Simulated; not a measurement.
# PO6Ge3, PBE: a self-consistent calculation at fixed positions

Program: an electronic-structure code (development build), plane waves with its own PAW datasets. The system is an isolated atom, molecule or cluster in a periodic box.

## Input

Lengths are in Å, energies in eV and positions fractional. Keys for the starting density, mixing and convergence are left out.

```yaml
crystal:
  lattice:
    - [12.797511, 0.0, 0.0]
    - [0.0, 12.797511, 0.0]
    - [0.0, 0.0, 12.797511]
  atoms:
    - { symbol: P, position: [0.5, 0.5, 0.5] }
    - { symbol: O, position: [0.574531041, 0.5, 0.584400751] }
    - { symbol: O, position: [0.54015923, 0.5, 0.392749638] }
    - { symbol: O, position: [0.434129219, 0.594198798, 0.512024608] }
    - { symbol: O, position: [0.434129219, 0.405801202, 0.512024608] }
    - { symbol: O, position: [0.547818986, 0.311376056, 0.638440081] }
    - { symbol: Ge, position: [0.413137716, 0.311376056, 0.611420416] }
    - { symbol: O, position: [0.547818986, 0.688623944, 0.638440081] }
    - { symbol: Ge, position: [0.413137716, 0.688623944, 0.611420416] }
    - { symbol: Ge, position: [0.709212311, 0.5, 0.611420416] }
kpoints:
  mp_grid: { grid: [1, 1, 1], shift: [0.0, 0.0, 0.0] }
magnetization:
  spin_polarized: false
scf:
  occupations: { method: fermi_dirac }
  lower_state_search: "off"
hamiltonian:
  pseudopotentials: { kind: paw }
  xc: pbe
basis:
  ecutwfc: 420
```

## Result

- Free energy: -17036.7491 eV per cell, -1703.6749 eV per atom (its zero depends on the PAW datasets)
- Energy extrapolated to zero smearing: -17036.6272 eV per cell
- Valence electrons: 83
- k-points at the start of the run: 1
- Spin: not polarised

Electrons near each atom are the smooth valence density's integral over a sphere (radii in Å: P 1.39, O 0.95, Ge 1.40). The spheres may overlap, only waves up to 11 Å⁻¹ are summed, and the values aren't ionic charges.

| Atom | Electrons |
|---|---|
| P 1 | 11.38 |
| O 2 | 6.07 |
| O 3 | 5.87 |
| O 4 | 6.04 |
| O 5 | 6.04 |
| O 6 | 5.54 |
| Ge 7 | 13.63 |
| O 8 | 5.54 |
| Ge 9 | 13.63 |
| Ge 10 | 12.75 |

Long-wave Fourier components of the smooth valence density, as its integral over the cell times exp(-iG·r), in electrons:

| h k l | d, Å | Re | Im |
|---|---|---|---|
| 0 0 1 | 12.797 | -64.9 | 35.2 |
| 0 1 0 | 12.797 | -54.4 | 0.00 |
| 1 0 0 | 12.797 | -64.9 | 1.81 |
| 0 1 1 | 9.049 | 43.9 | -17.8 |
| 0 1 -1 | 9.049 | 43.9 | 17.8 |
| 1 0 1 | 9.049 | 49.1 | -25.2 |
| 1 0 -1 | 9.049 | 53.1 | 25.0 |
| 1 1 0 | 9.049 | 40.3 | -8.76 |
| 1 -1 0 | 9.049 | 40.3 | -8.76 |
| 1 1 1 | 7.389 | -27.4 | 15.9 |
| 1 1 -1 | 7.389 | -38.7 | -4.39 |
| 1 -1 1 | 7.389 | -27.4 | 15.9 |
| 1 -1 -1 | 7.389 | -38.7 | -4.39 |
| 0 0 2 | 6.399 | 23.1 | -49.0 |

This state isn't known to be the ground state.
